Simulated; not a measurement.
# Ca4C4Zn2Pb2Ba2, a composed functional: a self-consistent calculation at fixed positions

Program: an electronic-structure code (development build), plane waves with its own PAW datasets. The cell is a stack of two films. It was generated, and needn't be a real material.

## Input

Lengths are in Å, energies in eV and positions fractional. Keys for the starting density, mixing and convergence are left out.

```yaml
crystal:
  lattice:
    - [4.376606, 0.033464, 0.069148]
    - [-2.159322, 3.690451, -0.028442]
    - [0.36054, 0.036922, 21.42445]
  atoms:
    - { symbol: Ca, position: [0.199355, 0.242497, 0.025651] }
    - { symbol: Ca, position: [0.940345, 0.585814, 0.128202] }
    - { symbol: Ca, position: [0.563488, 0.903424, 0.232609] }
    - { symbol: Ca, position: [0.217301, 0.215489, 0.340794] }
    - { symbol: C, position: [0.562578, 0.888265, 0.084253] }
    - { symbol: C, position: [0.255077, 0.211264, 0.181707] }
    - { symbol: C, position: [0.896577, 0.547523, 0.270147] }
    - { symbol: C, position: [0.523812, 0.853719, 0.386529] }
    - { symbol: Zn, position: [0.045303, 0.060112, 0.478354] }
    - { symbol: Zn, position: [0.398049, 0.784141, 0.771481] }
    - { symbol: Pb, position: [0.976118, 0.04454, 0.759772] }
    - { symbol: Pb, position: [0.325241, 0.746395, 0.476396] }
    - { symbol: Ba, position: [0.538808, 0.338626, 0.629639] }
    - { symbol: Ba, position: [0.695468, 0.412115, 0.909494] }
kpoints:
  mp_grid: { grid: [5, 5, 1], shift: [0.5, 0.0, 0.5] }
magnetization:
  spin_polarized: false
scf:
  occupations: { method: fermi_dirac }
  lower_state_search: "off"
hamiltonian:
  pseudopotentials: { kind: paw }
  xc: { exchange: r2scan, correlation: pbe }
basis:
  ecutwfc: 500
```

## Result

- Free energy: -50697.4390 eV per cell, -3621.2456 eV per atom (its zero depends on the PAW datasets)
- Energy extrapolated to zero smearing: -50697.2852 eV per cell
- Valence electrons: 128
- k-points at the start of the run: 13
- Spin: not polarised

Electrons near each atom are the smooth valence density's integral over a sphere (radii in Å: Ca 1.40, C 1.06, Zn 1.40, Pb 1.40, Ba 1.40). The spheres may overlap, only waves up to 11 Å⁻¹ are summed, and the values aren't ionic charges.

| Atom | Electrons |
|---|---|
| Ca 1 | 8.45 |
| Ca 2 | 8.52 |
| Ca 3 | 8.51 |
| Ca 4 | 8.40 |
| C 5 | 3.33 |
| C 6 | 3.23 |
| C 7 | 3.27 |
| C 8 | 3.50 |
| Zn 9 | 11.58 |
| Zn 10 | 11.61 |
| Pb 11 | 12.36 |
| Pb 12 | 12.51 |
| Ba 13 | 7.35 |
| Ba 14 | 7.38 |

Long-wave Fourier components of the smooth valence density, as its integral over the cell times exp(-iG·r), in electrons:

| h k l | d, Å | Re | Im |
|---|---|---|---|
| 0 0 1 | 21.416 | -7.58 | -4.69 |
| 0 0 2 | 10.708 | -5.74 | 3.52 |
| 0 0 3 | 7.139 | -16.3 | -24.5 |
| 0 0 4 | 5.354 | 25.2 | 2.26 |
| 0 0 5 | 4.283 | -5.16 | 1.81 |
| 1 0 0 | 3.793 | 0.20 | -16.7 |
| 1 0 1 | 3.754 | -1.76 | 9.44 |
| 1 -1 0 | 3.742 | 6.71 | 10.2 |
| 1 0 -1 | 3.716 | 3.53 | 13.3 |
| 0 1 0 | 3.707 | 16.3 | 2.36 |
| 1 -1 1 | 3.703 | -4.42 | -3.24 |
| 1 -1 -1 | 3.670 | -1.28 | -8.06 |
| 0 1 1 | 3.654 | -12.6 | -2.25 |
| 0 1 -1 | 3.651 | -10.6 | -8.29 |

This state isn't known to be the ground state.
